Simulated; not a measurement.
# AgCrSe2, PBE: a self-consistent calculation at fixed positions

Program: an electronic-structure code (development build), plane waves with its own PAW datasets. The cell is a known structure type with other elements put in, at an estimated volume. It was generated, and needn't be a real material.

## Input

Lengths are in Å, energies in eV and positions fractional. Keys for the starting density, mixing and convergence are left out.

```yaml
crystal:
  lattice:
    - [1.828365, 3.166818, 0.0]
    - [-1.828365, 3.166818, 0.0]
    - [-1.828365, 1.055603, 7.133025]
  atoms:
    - { symbol: Ag, position: [0.1527, 0.6946, 0.4581] }
    - { symbol: Cr, position: [0.0, 0.0, 0.0] }
    - { symbol: Se, position: [0.2703, 0.4594, 0.8109] }
    - { symbol: Se, position: [0.7324, 0.5352, 0.1972] }
kpoints:
  mp_grid: { grid: [6, 6, 3], shift: [0.0, 0.0, 0.5] }
magnetization:
  spin_polarized: false
scf:
  occupations: { method: fermi_dirac }
  lower_state_search: "off"
hamiltonian:
  pseudopotentials: { kind: paw }
  xc: pbe
basis:
  ecutwfc: 420
```

## Result

- Free energy: -21906.7259 eV per cell, -5476.6815 eV per atom (its zero depends on the PAW datasets)
- Energy extrapolated to zero smearing: -21906.6210 eV per cell
- Valence electrons: 65
- k-points at the start of the run: 34
- Spin: not polarised

Electrons near each atom are the smooth valence density's integral over a sphere (radii in Å: Ag 1.40, Cr 1.40, Se 1.40). The spheres may overlap, only waves up to 11 Å⁻¹ are summed, and the values aren't ionic charges.

| Atom | Electrons |
|---|---|
| Ag 1 | 17.96 |
| Cr 2 | 13.37 |
| Se 3 | 15.12 |
| Se 4 | 15.10 |

Long-wave Fourier components of the smooth valence density, as its integral over the cell times exp(-iG·r), in electrons:

| h k l | d, Å | Re | Im |
|---|---|---|---|
| 0 0 1 | 7.133 | 6.29 | -4.79 |
| 0 0 2 | 3.567 | 4.38 | 7.99 |
| 0 1 1 | 3.133 | 14.4 | -10.6 |
| 1 1 0 | 3.133 | 14.4 | 10.6 |
| 1 0 0 | 3.133 | 14.4 | -10.6 |
| 0 1 0 | 3.037 | -16.2 | 11.6 |
| 1 1 1 | 3.037 | -16.2 | -11.6 |
| 1 0 -1 | 3.037 | -16.2 | 11.6 |
| 0 1 2 | 2.725 | 17.8 | 6.92 |
| 1 1 -1 | 2.725 | 17.8 | -6.92 |
| 1 0 1 | 2.725 | 17.8 | 6.92 |
| 0 1 -1 | 2.546 | -1.60 | -11.5 |
| 1 0 -2 | 2.546 | -1.61 | -11.5 |
| 1 1 2 | 2.546 | -1.61 | 11.5 |

This state isn't known to be the ground state.
